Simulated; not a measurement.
# ScGaNi2, a composed functional: a self-consistent calculation at fixed positions

Program: an electronic-structure code (development build), plane waves with its own PAW datasets. The cell matches entry 1523490 of the Crystallography Open Database, at 1.018 times its volume per atom.

## Input

Lengths are in Å, energies in eV and positions fractional. Keys for the starting density, mixing and convergence are left out.

```yaml
crystal:
  lattice:
    - [0.0, 3.030275, 3.030275]
    - [3.030275, 0.0, 3.030275]
    - [3.030275, 3.030275, 0.0]
  atoms:
    - { symbol: Sc, position: [0.5, 0.5, 0.5] }
    - { symbol: Ga, position: [0.0, 0.0, 0.0] }
    - { symbol: Ni, position: [0.25, 0.25, 0.25], spin: 2.0 }
    - { symbol: Ni, position: [0.75, 0.75, 0.75], spin: 2.0 }
kpoints:
  mp_grid: { grid: [3, 3, 3], shift: [0, 0, 0] }
magnetization:
  spin_polarized: true
scf:
  occupations: { method: fermi_dirac }
hamiltonian:
  pseudopotentials: { kind: paw }
  xc:
    exchange: hjs_pbesol
    correlation: pbesol
    exx: { coeff: 0.165, omega: 0.245 }
basis:
  ecutwfc: 420
```

## Result

The hybrid ran on the mesh above. Its free energy and density were then corrected to a 5×5×5 mesh, by adding the change that a PBEsol run showed between the two meshes.

- Free energy: -17489.9508 eV per cell, -4372.4877 eV per atom (its zero depends on the PAW datasets)
- Valence electrons: 60
- k-points at the start of the run: 4
- Spin: collinear, with every site's spin moment under 0.01 μB

Electrons near each atom are the smooth valence density's integral over a sphere (radii in Å: Sc 1.40, Ga 1.40, Ni 1.38). The spheres may overlap, only waves up to 11 Å⁻¹ are summed, and the values aren't ionic charges.

| Atom | Electrons |
|---|---|
| Sc 1 | 9.82 |
| Ga 2 | 12.28 |
| Ni 3 | 17.77 |
| Ni 4 | 17.77 |

Long-wave Fourier components of the smooth valence density, as its integral over the cell times exp(-iG·r), in electrons:

| h k l | d, Å | Re | Im |
|---|---|---|---|
| 0 0 1 | 3.499 | 2.72 | 0.00 |
| 0 1 0 | 3.499 | 2.72 | 0.00 |
| 1 0 0 | 3.499 | 2.72 | 0.00 |
| 1 1 1 | 3.499 | 2.72 | 0.00 |
| 0 1 1 | 3.030 | -12.0 | 0.00 |
| 1 0 1 | 3.030 | -12.0 | 0.00 |
| 1 1 0 | 3.030 | -12.0 | 0.00 |
| 0 1 -1 | 2.143 | 33.9 | 0.00 |
| 1 0 -1 | 2.143 | 33.9 | 0.00 |
| 1 1 2 | 2.143 | 33.9 | 0.00 |
| 1 -1 0 | 2.143 | 33.9 | 0.00 |
| 1 2 1 | 2.143 | 33.9 | 0.00 |
| 2 1 1 | 2.143 | 33.9 | 0.00 |
| 0 1 2 | 1.827 | 2.90 | 0.00 |

This state isn't known to be the ground state.
